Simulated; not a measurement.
# Co2Se8Sn2Cu4, a composed functional: a self-consistent calculation at fixed positions

Program: an electronic-structure code (development build), plane waves with its own PAW datasets. The cell is a slab in vacuum. It was generated, and needn't be a real material.

## Input

Lengths are in Å, energies in eV and positions fractional. Keys for the starting density, mixing and convergence are left out.

```yaml
crystal:
  lattice:
    - [5.648251, 0.0, 0.0]
    - [-2.77617, 6.267658, 0.0]
    - [0.0, 0.0, 26.66929517]
  atoms:
    - { symbol: Co, position: [0.006347, 0.019866, 0.31871859] }
    - { symbol: Co, position: [0.250123, 0.450049, 0.50946547] }
    - { symbol: Se, position: [0.405934, 0.330039, 0.34044162] }
    - { symbol: Se, position: [0.642284, 0.748277, 0.5327436] }
    - { symbol: Se, position: [0.73506, 0.91372, 0.39198044] }
    - { symbol: Se, position: [0.972974, 0.339651, 0.58152577] }
    - { symbol: Se, position: [0.054469, 0.539113, 0.43805781] }
    - { symbol: Se, position: [0.292954, 0.967255, 0.63175757] }
    - { symbol: Se, position: [0.333085, 0.130601, 0.49170064] }
    - { symbol: Se, position: [0.575424, 0.565629, 0.68128142] }
    - { symbol: Sn, position: [0.636646, 0.239067, 0.41686208] }
    - { symbol: Sn, position: [0.852158, 0.663815, 0.60666674] }
    - { symbol: Cu, position: [0.934247, 0.834928, 0.46573501] }
    - { symbol: Cu, position: [0.167929, 0.253599, 0.65553707] }
    - { symbol: Cu, position: [0.317555, 0.632039, 0.36732268] }
    - { symbol: Cu, position: [0.553244, 0.043918, 0.56052885] }
kpoints:
  mp_grid: { grid: [4, 3, 1], shift: [0.0, 0.5, 0.0] }
magnetization:
  spin_polarized: false
scf:
  occupations: { method: gaussian, width: 0.2728 }
  lower_state_search: "off"
hamiltonian:
  pseudopotentials: { kind: paw }
  xc: { exchange: b88, correlation: lyp }
efield:
  axis: 3
  dipole_correction: true
basis:
  ecutwfc: 420
```

## Result

- Free energy: -92727.7980 eV per cell, -5795.4874 eV per atom (its zero depends on the PAW datasets)
- Energy extrapolated to zero smearing: -92727.4369 eV per cell
- Valence electrons: 266
- k-points at the start of the run: 7
- Spin: not polarised

Electrons near each atom are the smooth valence density's integral over a sphere (radii in Å: Co 1.39, Se 1.40, Sn 1.40, Cu 1.40). The spheres may overlap, only waves up to 11 Å⁻¹ are summed, and the values aren't ionic charges.

| Atom | Electrons |
|---|---|
| Co 1 | 16.11 |
| Co 2 | 16.50 |
| Se 3 | 14.99 |
| Se 4 | 15.21 |
| Se 5 | 15.10 |
| Se 6 | 15.06 |
| Se 7 | 15.18 |
| Se 8 | 15.02 |
| Se 9 | 15.12 |
| Se 10 | 14.95 |
| Sn 11 | 12.33 |
| Sn 12 | 12.34 |
| Cu 13 | 18.57 |
| Cu 14 | 18.29 |
| Cu 15 | 18.43 |
| Cu 16 | 18.62 |

Long-wave Fourier components of the smooth valence density, as its integral over the cell times exp(-iG·r), in electrons:

| h k l | d, Å | Re | Im |
|---|---|---|---|
| 0 0 1 | 26.669 | -205 | -1.02 |
| 0 0 2 | 13.335 | 71.6 | 0.43 |
| 0 0 3 | 8.890 | 30.1 | 1.72 |
| 0 0 4 | 6.667 | -43.6 | -3.77 |
| 0 1 0 | 6.268 | 3.16 | -3.98 |
| 0 1 1 | 6.101 | 2.06 | -9.68 |
| 0 1 -1 | 6.101 | -9.56 | 7.82 |
| 0 1 2 | 5.672 | -7.86 | 10.5 |
| 0 1 -2 | 5.672 | 17.0 | 9.90 |
| 0 0 5 | 5.334 | -1.59 | 4.20 |
| 1 0 0 | 5.164 | -2.49 | -20.9 |
| 1 -1 0 | 5.135 | 37.4 | 13.9 |
| 0 1 3 | 5.122 | 11.8 | 4.49 |
| 0 1 -3 | 5.122 | -19.4 | -30.4 |

This state isn't known to be the ground state.
